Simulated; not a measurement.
# Rh8B4, PBE: a self-consistent calculation at fixed positions

Program: an electronic-structure code (development build), plane waves with its own PAW datasets. The cell is strained, with displaced atoms. It was generated, and needn't be a real material.

## Input

Lengths are in Å, energies in eV and positions fractional. Keys for the starting density, mixing and convergence are left out.

```yaml
crystal:
  lattice:
    - [5.502913, -0.07031, 0.092393]
    - [-0.05163, 4.091161, 0.020371]
    - [0.126827, 0.038081, 7.32544]
  atoms:
    - { symbol: Rh, position: [0.146997, 0.326618, 0.61044] }
    - { symbol: Rh, position: [0.356288, 0.843269, 0.090769] }
    - { symbol: Rh, position: [0.690746, 0.259234, 0.913748] }
    - { symbol: Rh, position: [0.799361, 0.76246, 0.443618] }
    - { symbol: Rh, position: [0.027007, 0.205879, 0.190955] }
    - { symbol: Rh, position: [0.497174, 0.74455, 0.708468] }
    - { symbol: Rh, position: [0.569857, 0.232493, 0.340367] }
    - { symbol: Rh, position: [0.003599, 0.687096, 0.798455] }
    - { symbol: B, position: [0.752158, 0.128277, 0.636797] }
    - { symbol: B, position: [0.768689, 0.746569, 0.1333] }
    - { symbol: B, position: [0.249319, 0.267283, 0.919069] }
    - { symbol: B, position: [0.258392, 0.760556, 0.390617] }
kpoints:
  mp_grid: { grid: [4, 5, 3], shift: [0.5, 0.5, 0.5] }
magnetization:
  spin_polarized: false
scf:
  occupations: { method: gaussian, width: 0.2987 }
  lower_state_search: "off"
hamiltonian:
  pseudopotentials: { kind: paw }
  xc: pbe
basis:
  ecutwfc: 420
```

## Result

- Free energy: -51841.6984 eV per cell, -4320.1415 eV per atom (its zero depends on the PAW datasets)
- Energy extrapolated to zero smearing: -51841.4154 eV per cell
- Valence electrons: 148
- k-points at the start of the run: 30
- Spin: not polarised

Electrons near each atom are the smooth valence density's integral over a sphere (radii in Å: Rh 1.40, B 1.15). The spheres may overlap, only waves up to 11 Å⁻¹ are summed, and the values aren't ionic charges.

| Atom | Electrons |
|---|---|
| Rh 1 | 16.46 |
| Rh 2 | 16.31 |
| Rh 3 | 16.27 |
| Rh 4 | 16.47 |
| Rh 5 | 16.17 |
| Rh 6 | 16.27 |
| Rh 7 | 16.17 |
| Rh 8 | 16.46 |
| B 9 | 2.88 |
| B 10 | 2.40 |
| B 11 | 2.51 |
| B 12 | 2.32 |

Long-wave Fourier components of the smooth valence density, as its integral over the cell times exp(-iG·r), in electrons:

| h k l | d, Å | Re | Im |
|---|---|---|---|
| 0 0 1 | 7.322 | -1.90 | 6.11 |
| 1 0 0 | 5.499 | 0.23 | 7.59 |
| 1 0 1 | 4.471 | -0.20 | -2.74 |
| 1 0 -1 | 4.326 | -4.17 | -9.43 |
| 0 1 0 | 4.090 | 2.25 | -0.69 |
| 0 0 2 | 3.661 | -11.8 | -0.98 |
| 0 1 1 | 3.587 | -10.0 | -19.6 |
| 0 1 -1 | 3.554 | 23.2 | 12.9 |
| 1 -1 0 | 3.323 | -11.0 | 6.52 |
| 1 1 0 | 3.242 | -6.43 | -5.01 |
| 1 0 2 | 3.097 | -36.8 | -0.54 |
| 1 -1 1 | 3.039 | -28.7 | -10.0 |
| 1 -1 -1 | 3.012 | -18.8 | -2.34 |
| 1 0 -2 | 3.000 | 27.7 | 12.2 |

This state isn't known to be the ground state.
